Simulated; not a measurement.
# Cl8Li6Mg, a composed functional: a self-consistent calculation at fixed positions

Program: an electronic-structure code (development build), plane waves with its own PAW datasets. The cell is a crystal's, with a point defect. It was generated, and needn't be a real material.

## Input

Lengths are in Å, energies in eV and positions fractional. Keys for the starting density, mixing and convergence are left out.

```yaml
crystal:
  lattice:
    - [-0.146767, 5.273839, 5.230234]
    - [4.981223, 0.130796, 4.952671]
    - [5.237986, 5.25304, -0.125967]
  atoms:
    - { symbol: Cl, position: [0.743934, 0.245839, 0.263107] }
    - { symbol: Cl, position: [0.222796, 0.755242, 0.251047] }
    - { symbol: Li, position: [0.238256, 0.805405, 0.723979] }
    - { symbol: Cl, position: [0.715535, 0.240099, 0.763456] }
    - { symbol: Cl, position: [0.184838, 0.255127, 0.738244] }
    - { symbol: Cl, position: [0.769351, 0.751622, 0.250038] }
    - { symbol: Cl, position: [0.327472, 0.236303, 0.201403] }
    - { symbol: Cl, position: [0.76918, 0.732546, 0.735024] }
    - { symbol: Li, position: [0.544573, 0.975041, 0.988825] }
    - { symbol: Cl, position: [0.525255, 0.984314, 0.493355] }
    - { symbol: Li, position: [0.02881, 0.501034, 0.466309] }
    - { symbol: Li, position: [0.001613, 0.437547, 0.027446] }
    - { symbol: Li, position: [0.524736, 0.418014, 0.996969] }
    - { symbol: Li, position: [0.019827, 0.003169, 0.522053] }
    - { symbol: Mg, position: [0.996757, 0.972003, 0.999897] }
kpoints:
  mp_grid: { grid: [3, 3, 3], shift: [0.0, 0.5, 0.0] }
magnetization:
  spin_polarized: false
scf:
  occupations: { method: fermi_dirac }
  lower_state_search: "off"
hamiltonian:
  pseudopotentials: { kind: paw }
  xc:
    exchange: { pbe: { weight: 1.0, kappa: 0.807, mu: 0.1363 } }
    correlation: pbe
basis:
  ecutwfc: 420
```

## Result

- Free energy: -11633.4086 eV per cell, -775.5606 eV per atom (its zero depends on the PAW datasets)
- Energy extrapolated to zero smearing: -11633.3660 eV per cell
- Valence electrons: 84
- k-points at the start of the run: 14
- Spin: not polarised

Electrons near each atom are the smooth valence density's integral over a sphere (radii in Å: Cl 1.28, Li 1.40, Mg 1.40). The spheres may overlap, only waves up to 11 Å⁻¹ are summed, and the values aren't ionic charges.

| Atom | Electrons |
|---|---|
| Cl 1 | 6.25 |
| Cl 2 | 6.23 |
| Li 3 | 2.55 |
| Cl 4 | 6.26 |
| Cl 5 | 6.25 |
| Cl 6 | 6.27 |
| Cl 7 | 6.29 |
| Cl 8 | 6.20 |
| Li 9 | 2.76 |
| Cl 10 | 6.29 |
| Li 11 | 2.88 |
| Li 12 | 2.68 |
| Li 13 | 3.39 |
| Li 14 | 2.47 |
| Mg 15 | 9.06 |

Long-wave Fourier components of the smooth valence density, as its integral over the cell times exp(-iG·r), in electrons:

| h k l | d, Å | Re | Im |
|---|---|---|---|
| 1 0 0 | 6.148 | 6.19 | 6.19 |
| 0 0 1 | 6.115 | 5.84 | -4.05 |
| 1 1 1 | 5.918 | 16.3 | -0.38 |
| 0 1 0 | 5.721 | 13.6 | -3.36 |
| 1 0 1 | 5.195 | 3.41 | 2.20 |
| 0 1 1 | 5.170 | 4.62 | -2.30 |
| 1 1 0 | 5.141 | -2.50 | 5.32 |
| 1 0 -1 | 3.797 | 7.78 | -1.89 |
| 2 1 1 | 3.711 | 0.23 | -7.01 |
| 1 1 2 | 3.708 | 2.39 | 3.65 |
| 1 -1 0 | 3.623 | 2.63 | -4.12 |
| 0 1 -1 | 3.600 | -1.15 | -3.08 |
| 1 2 1 | 3.510 | 8.57 | 5.09 |
| 0 1 2 | 3.198 | 8.08 | 1.27 |

This state isn't known to be the ground state.
